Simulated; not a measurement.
# O16Zn4Ag8Ge4, PBE: a self-consistent calculation at fixed positions

Program: an electronic-structure code (development build), plane waves with its own PAW datasets. The cell is a slab in vacuum. It was generated, and needn't be a real material.

## Input

Lengths are in Å, energies in eV and positions fractional. Keys for the starting density, mixing and convergence are left out.

```yaml
crystal:
  lattice:
    - [5.505659, 0.0, 0.0]
    - [0.304675, -5.716423, 0.0]
    - [0.0, 0.0, 30.33437404]
  atoms:
    - { symbol: O, position: [0.384913, 0.777992, 0.35724134] }
    - { symbol: O, position: [0.432912, 0.84996, 0.59834604] }
    - { symbol: O, position: [0.925061, 0.31165, 0.47945418] }
    - { symbol: O, position: [0.970607, 0.327435, 0.71978983] }
    - { symbol: Zn, position: [0.994036, 0.221034, 0.2990307] }
    - { symbol: Zn, position: [0.077414, 0.251092, 0.54206086] }
    - { symbol: Zn, position: [0.541621, 0.864569, 0.41760213] }
    - { symbol: Zn, position: [0.631494, 0.896531, 0.65410124] }
    - { symbol: O, position: [0.475935, 0.674135, 0.46571304] }
    - { symbol: O, position: [0.568294, 0.760737, 0.70954969] }
    - { symbol: O, position: [0.970844, 0.395751, 0.34923198] }
    - { symbol: O, position: [0.040019, 0.449707, 0.58613793] }
    - { symbol: O, position: [0.401962, 0.116778, 0.42092958] }
    - { symbol: O, position: [0.539473, 0.213769, 0.6686179] }
    - { symbol: O, position: [0.893069, 0.916299, 0.30915995] }
    - { symbol: O, position: [0.977172, 0.968577, 0.54400722] }
    - { symbol: Ag, position: [0.016327, 0.758928, 0.48236759] }
    - { symbol: Ag, position: [0.153401, 0.769152, 0.7052991] }
    - { symbol: Ag, position: [0.538696, 0.303149, 0.35985593] }
    - { symbol: Ag, position: [0.633052, 0.338122, 0.5979464] }
    - { symbol: Ge, position: [0.044228, 0.718491, 0.35759418] }
    - { symbol: Ge, position: [0.170531, 0.739675, 0.59725873] }
    - { symbol: Ge, position: [0.561939, 0.390806, 0.47613176] }
    - { symbol: Ge, position: [0.631732, 0.408673, 0.71110432] }
    - { symbol: O, position: [0.358927, 0.167152, 0.28021017] }
    - { symbol: O, position: [0.429298, 0.190633, 0.51579551] }
    - { symbol: O, position: [0.901417, 0.887337, 0.39426098] }
    - { symbol: O, position: [0.984595, 0.908991, 0.63268989] }
    - { symbol: Ag, position: [0.06277, 0.253943, 0.41563345] }
    - { symbol: Ag, position: [0.134376, 0.308592, 0.6535043] }
    - { symbol: Ag, position: [0.528783, 0.777355, 0.29237867] }
    - { symbol: Ag, position: [0.628777, 0.835673, 0.53332063] }
kpoints:
  mp_grid: { grid: [4, 3, 1], shift: [0.0, 0.5, 0.0] }
magnetization:
  spin_polarized: false
scf:
  occupations: { method: fermi_dirac }
  lower_state_search: "off"
hamiltonian:
  pseudopotentials: { kind: paw }
  xc: pbe
efield:
  axis: 3
  dipole_correction: true
basis:
  ecutwfc: 420
```

## Result

- Free energy: -100235.5933 eV per cell, -3132.3623 eV per atom (its zero depends on the PAW datasets)
- Energy extrapolated to zero smearing: -100235.4136 eV per cell
- Valence electrons: 352
- k-points at the start of the run: 7
- Spin: not polarised

Electrons near each atom are the smooth valence density's integral over a sphere (radii in Å: O 0.95, Zn 1.40, Ag 1.40, Ge 1.40). The spheres may overlap, only waves up to 11 Å⁻¹ are summed, and the values aren't ionic charges.

| Atom | Electrons |
|---|---|
| O 1 | 5.60 |
| O 2 | 5.82 |
| O 3 | 5.56 |
| O 4 | 5.49 |
| Zn 5 | 11.72 |
| Zn 6 | 12.46 |
| Zn 7 | 12.69 |
| Zn 8 | 11.82 |
| O 9 | 5.75 |
| O 10 | 5.55 |
| O 11 | 5.66 |
| O 12 | 5.71 |
| O 13 | 5.79 |
| O 14 | 5.69 |
| O 15 | 5.60 |
| O 16 | 5.68 |
| Ag 17 | 17.89 |
| Ag 18 | 17.82 |
| Ag 19 | 17.83 |
| Ag 20 | 17.84 |
| Ge 21 | 14.12 |
| Ge 22 | 14.63 |
| Ge 23 | 13.75 |
| Ge 24 | 13.33 |
| O 25 | 5.36 |
| O 26 | 5.60 |
| O 27 | 5.76 |
| O 28 | 5.68 |
| Ag 29 | 18.22 |
| Ag 30 | 18.02 |
| Ag 31 | 17.88 |
| Ag 32 | 18.10 |

Long-wave Fourier components of the smooth valence density, as its integral over the cell times exp(-iG·r), in electrons:

| h k l | d, Å | Re | Im |
|---|---|---|---|
| 0 0 1 | 30.334 | -235 | 8.81 |
| 0 0 2 | 15.167 | 17.6 | -5.09 |
| 0 0 3 | 10.111 | 79.4 | -4.13 |
| 0 0 4 | 7.584 | -21.5 | 3.99 |
| 0 0 5 | 6.067 | -43.5 | 4.70 |
| 0 1 0 | 5.716 | 5.54 | 1.40 |
| 0 1 1 | 5.617 | -6.30 | -13.9 |
| 0 1 -1 | 5.617 | -4.28 | 16.6 |
| 1 0 0 | 5.498 | 0.93 | 0.77 |
| 1 0 1 | 5.410 | -1.28 | 4.10 |
| 1 0 -1 | 5.410 | -7.30 | -9.00 |
| 0 1 2 | 5.349 | 5.54 | 2.74 |
| 0 1 -2 | 5.349 | 2.32 | -7.95 |
| 1 0 2 | 5.169 | 4.66 | 4.75 |

This state isn't known to be the ground state.
